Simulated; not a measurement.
# InMg2, PBE0: a self-consistent calculation at fixed positions

Program: an electronic-structure code (development build), plane waves with its own PAW datasets. The cell is a known structure type with other elements put in, at an estimated volume. It was generated, and needn't be a real material.

## Input

Lengths are in Å, energies in eV and positions fractional. Keys for the starting density, mixing and convergence are left out.

```yaml
crystal:
  lattice:
    - [0.0, 3.318696, 3.318696]
    - [3.318696, 0.0, 3.318696]
    - [3.318696, 3.318696, 0.0]
  atoms:
    - { symbol: In, position: [0.0, 0.0, 0.0] }
    - { symbol: Mg, position: [0.25, 0.25, 0.25] }
    - { symbol: Mg, position: [0.75, 0.75, 0.75] }
kpoints:
  mp_grid: { grid: [3, 3, 3], shift: [0, 0, 0] }
magnetization:
  spin_polarized: false
scf:
  occupations: { method: cold, width: 0.0773 }
hamiltonian:
  pseudopotentials: { kind: paw }
  xc: pbe0
basis:
  ecutwfc: 420
```

## Result

The hybrid ran on the mesh above. Its free energy and density were then corrected to a 5×5×5 mesh, by adding the change that a PBE run showed between the two meshes.

- Free energy: -9449.4155 eV per cell, -3149.8052 eV per atom (its zero depends on the PAW datasets)
- Valence electrons: 33
- k-points at the start of the run: 4
- Spin: not polarised

Electrons near each atom are the smooth valence density's integral over a sphere (radii in Å: In 1.40, Mg 1.40). The spheres may overlap, only waves up to 11 Å⁻¹ are summed, and the values aren't ionic charges.

| Atom | Electrons |
|---|---|
| In 1 | 11.64 |
| Mg 2 | 8.90 |
| Mg 3 | 8.90 |

Long-wave Fourier components of the smooth valence density, as the integral over the cell of the density times exp(-iG·r), in electrons:

| h k l | d, Å | Re | Im |
|---|---|---|---|
| 0 0 1 | 3.832 | 9.11 | 0.00 |
| 0 1 0 | 3.832 | 9.11 | 0.00 |
| 1 0 0 | 3.832 | 9.11 | 0.00 |
| 1 1 1 | 3.832 | 9.11 | 0.00 |
| 0 1 1 | 3.319 | -6.48 | 0.00 |
| 1 0 1 | 3.319 | -6.48 | 0.00 |
| 1 1 0 | 3.319 | -6.48 | 0.00 |
| 1 2 1 | 2.347 | 18.4 | 0.00 |
| 2 1 1 | 2.347 | 18.4 | 0.00 |
| 0 1 -1 | 2.347 | 18.4 | 0.00 |
| 1 0 -1 | 2.347 | 18.4 | 0.00 |
| 1 1 2 | 2.347 | 18.4 | 0.00 |
| 1 -1 0 | 2.347 | 18.4 | 0.00 |
| 0 1 2 | 2.001 | 4.65 | 0.00 |

This state isn't known to be the ground state.
